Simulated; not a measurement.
# HgCs2Cl6, PBE: a self-consistent calculation at fixed positions

Program: an electronic-structure code (development build), plane waves with its own PAW datasets. The cell is a known structure type with other elements put in, then strained and with its atoms displaced. It was generated, and needn't be a real material.

## Input

Lengths are in Å, energies in eV and positions fractional. Keys for the starting density, mixing and convergence are left out.

```yaml
crystal:
  lattice:
    - [-0.100365, 7.368182, -0.02567]
    - [6.876944, -0.100365, 0.038784]
    - [3.360865, 3.65206, -4.928899]
  atoms:
    - { symbol: Hg, position: [0.985039, 0.993898, 0.030319] }
    - { symbol: Cs, position: [0.213811, 0.756965, 0.566474] }
    - { symbol: Cs, position: [0.783267, 0.27754, 0.500859] }
    - { symbol: Cl, position: [0.213357, 0.25998, 0.535598] }
    - { symbol: Cl, position: [0.781791, 0.769722, 0.457861] }
    - { symbol: Cl, position: [0.238277, 0.23907, 0.0037] }
    - { symbol: Cl, position: [0.254539, 0.761512, 0.986281] }
    - { symbol: Cl, position: [0.737078, 0.783743, 0.994724] }
    - { symbol: Cl, position: [0.764516, 0.228314, 0.983746] }
kpoints:
  mp_grid: { grid: [3, 3, 4], shift: [0.0, 0.5, 0.5] }
magnetization:
  spin_polarized: false
scf:
  occupations: { method: fermi_dirac }
  lower_state_search: "off"
hamiltonian:
  pseudopotentials: { kind: paw }
  xc: pbe
basis:
  ecutwfc: 420
```

## Result

- Free energy: -31638.9459 eV per cell, -3515.4384 eV per atom (its zero depends on the PAW datasets)
- Energy extrapolated to zero smearing: -31638.8606 eV per cell
- Valence electrons: 80
- k-points at the start of the run: 18
- Spin: not polarised

Electrons near each atom are the smooth valence density's integral over a sphere (radii in Å: Hg 1.40, Cs 1.40, Cl 1.28). The spheres may overlap, only waves up to 11 Å⁻¹ are summed, and the values aren't ionic charges.

| Atom | Electrons |
|---|---|
| Hg 1 | 19.02 |
| Cs 2 | 6.72 |
| Cs 3 | 6.72 |
| Cl 4 | 6.17 |
| Cl 5 | 6.42 |
| Cl 6 | 6.23 |
| Cl 7 | 6.18 |
| Cl 8 | 6.18 |
| Cl 9 | 6.26 |

Long-wave Fourier components of the smooth valence density, as its integral over the cell times exp(-iG·r), in electrons:

| h k l | d, Å | Re | Im |
|---|---|---|---|
| 1 0 1 | 5.923 | 17.3 | -1.60 |
| 1 0 0 | 5.884 | 22.8 | 1.61 |
| 0 1 0 | 5.671 | 19.4 | 0.62 |
| 0 1 1 | 5.612 | 20.2 | -2.04 |
| 1 -1 0 | 5.098 | 15.5 | 3.36 |
| 1 1 1 | 4.957 | 16.2 | 2.55 |
| 0 0 1 | 4.935 | 16.2 | 0.13 |
| 2 0 1 | 3.683 | 13.2 | -2.38 |
| 1 -1 1 | 3.569 | 13.1 | -2.49 |
| 1 -1 -1 | 3.523 | 12.8 | 7.88 |
| 1 1 0 | 3.503 | 13.1 | 1.44 |
| 1 1 2 | 3.491 | 11.8 | -5.78 |
| 0 2 1 | 3.437 | 12.4 | -6.21 |
| 2 -1 1 | 3.128 | 10.3 | -1.00 |

This state isn't known to be the ground state.
